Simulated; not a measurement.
# Te2Sb4Se4, PBE: a self-consistent calculation at fixed positions

Program: an electronic-structure code (development build), plane waves with its own PAW datasets. The cell is a known structure type with other elements put in, at an estimated volume. It was generated, and needn't be a real material.

## Input

Lengths are in Å, energies in eV and positions fractional. Keys for the starting density, mixing and convergence are left out.

```yaml
crystal:
  lattice:
    - [0.0, 7.644253, 0.0]
    - [7.644253, 0.0, 0.0]
    - [3.822126, 3.822126, -5.642913]
  atoms:
    - { symbol: Te, position: [0.021, 0.021, 0.958] }
    - { symbol: Te, position: [0.771, 0.271, 0.458] }
    - { symbol: Sb, position: [0.61, 0.41, 0.18] }
    - { symbol: Sb, position: [0.16, 0.46, 0.68] }
    - { symbol: Sb, position: [0.21, 0.41, 0.18] }
    - { symbol: Sb, position: [0.16, 0.86, 0.68] }
    - { symbol: Se, position: [0.95, 0.67, 0.66] }
    - { symbol: Se, position: [0.42, 0.64, 0.16] }
    - { symbol: Se, position: [0.39, 0.67, 0.66] }
    - { symbol: Se, position: [0.42, 0.2, 0.16] }
kpoints:
  mp_grid: { grid: [3, 3, 3], shift: [0.0, 0.0, 0.0] }
magnetization:
  spin_polarized: false
scf:
  occupations: { method: fermi_dirac }
  lower_state_search: "off"
hamiltonian:
  pseudopotentials: { kind: paw }
  xc: pbe
basis:
  ecutwfc: 420
```

## Result

- Free energy: -61763.6900 eV per cell, -6176.3690 eV per atom (its zero depends on the PAW datasets)
- Energy extrapolated to zero smearing: -61763.5901 eV per cell
- Valence electrons: 156
- k-points at the start of the run: 6
- Spin: not polarised

Electrons near each atom are the smooth valence density's integral over a sphere (radii in Å: Te 1.40, Sb 1.40, Se 1.40). The spheres may overlap, only waves up to 11 Å⁻¹ are summed, and the values aren't ionic charges.

| Atom | Electrons |
|---|---|
| Te 1 | 14.06 |
| Te 2 | 14.06 |
| Sb 3 | 13.51 |
| Sb 4 | 13.51 |
| Sb 5 | 13.51 |
| Sb 6 | 13.51 |
| Se 7 | 15.44 |
| Se 8 | 15.44 |
| Se 9 | 15.44 |
| Se 10 | 15.44 |

Long-wave Fourier components of the smooth valence density, as the integral over the cell of the density times exp(-iG·r), in electrons:

| h k l | d, Å | Re | Im |
|---|---|---|---|
| 0 1 0 | 6.329 | -32.8 | -0.06 |
| 1 0 0 | 6.329 | 0.06 | -32.8 |
| 0 1 1 | 6.329 | -32.8 | 0.06 |
| 1 0 1 | 6.329 | 0.06 | 32.8 |
| 1 1 0 | 3.903 | 32.6 | 13.8 |
| 1 -1 1 | 3.903 | 32.6 | -13.8 |
| 1 -1 -1 | 3.903 | 32.6 | 13.8 |
| 1 1 2 | 3.903 | 32.6 | -13.8 |
| 0 2 1 | 3.822 | 28.4 | 0.00 |
| 2 0 1 | 3.822 | 28.4 | 0.00 |
| 0 1 -1 | 3.375 | 44.7 | -18.8 |
| 1 0 -1 | 3.375 | -18.8 | -44.7 |
| 0 1 2 | 3.375 | 44.7 | 18.8 |
| 1 0 2 | 3.375 | -18.8 | 44.7 |

This state isn't known to be the ground state.
